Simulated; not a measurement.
# Cs2SnCl6, r2SCAN: a self-consistent calculation at fixed positions

Program: an electronic-structure code (development build), plane waves with its own PAW datasets. The cell is strained, with displaced atoms. It was generated, and needn't be a real material.

## Input

Lengths are in Å, energies in eV and positions fractional. Keys for the starting density, mixing and convergence are left out.

```yaml
crystal:
  lattice:
    - [0.002641, 5.582166, 5.537877]
    - [5.177369, 0.106266, 5.434252]
    - [5.166558, 5.46773, 0.117078]
  atoms:
    - { symbol: Cs, position: [0.253888, 0.248762, 0.259404] }
    - { symbol: Cs, position: [0.745859, 0.749533, 0.75471] }
    - { symbol: Sn, position: [0.008208, 0.994156, 0.991894] }
    - { symbol: Cl, position: [0.763662, 0.245067, 0.240068] }
    - { symbol: Cl, position: [0.248594, 0.76089, 0.244202] }
    - { symbol: Cl, position: [0.241377, 0.756393, 0.768376] }
    - { symbol: Cl, position: [0.755527, 0.243855, 0.75225] }
    - { symbol: Cl, position: [0.237428, 0.249201, 0.757861] }
    - { symbol: Cl, position: [0.754506, 0.766844, 0.23512] }
kpoints:
  mp_grid: { grid: [3, 3, 3], shift: [0.0, 0.5, 0.0] }
magnetization:
  spin_polarized: false
scf:
  occupations: { method: fermi_dirac }
  lower_state_search: "off"
hamiltonian:
  pseudopotentials: { kind: paw }
  xc: r2scan
basis:
  ecutwfc: 500
```

## Result

- Free energy: -23927.0314 eV per cell, -2658.5590 eV per atom (its zero depends on the PAW datasets)
- Energy extrapolated to zero smearing: -23927.0313 eV per cell
- Valence electrons: 74
- k-points at the start of the run: 14
- Spin: not polarised

Electrons near each atom are the smooth valence density's integral over a sphere (radii in Å: Cs 1.40, Sn 1.40, Cl 1.28). The spheres may overlap, only waves up to 11 Å⁻¹ are summed, and the values aren't ionic charges.

| Atom | Electrons |
|---|---|
| Cs 1 | 6.67 |
| Cs 2 | 6.67 |
| Sn 3 | 11.93 |
| Cl 4 | 6.16 |
| Cl 5 | 6.16 |
| Cl 6 | 6.21 |
| Cl 7 | 6.16 |
| Cl 8 | 6.16 |
| Cl 9 | 6.17 |

Long-wave Fourier components of the smooth valence density, as the integral over the cell of the density times exp(-iG·r), in electrons:

| h k l | d, Å | Re | Im |
|---|---|---|---|
| 1 1 1 | 6.261 | 13.3 | 0.31 |
| 1 0 0 | 6.257 | 13.2 | -0.55 |
| 0 1 0 | 6.107 | 13.5 | 0.32 |
| 0 0 1 | 6.090 | 13.7 | 0.55 |
| 1 0 1 | 5.468 | 10.3 | 0.61 |
| 1 1 0 | 5.424 | 10.4 | -0.51 |
| 0 1 1 | 5.171 | 10.5 | 1.42 |
| 2 1 1 | 3.931 | 9.08 | -1.00 |
| 0 1 -1 | 3.775 | 8.90 | 1.39 |
| 1 -1 0 | 3.760 | 8.83 | -0.11 |
| 1 1 2 | 3.754 | 8.84 | 1.00 |
| 1 2 1 | 3.748 | 8.86 | 1.07 |
| 1 0 -1 | 3.738 | 8.95 | -0.92 |
| 2 0 1 | 3.315 | 9.23 | -0.46 |

This state isn't known to be the ground state.
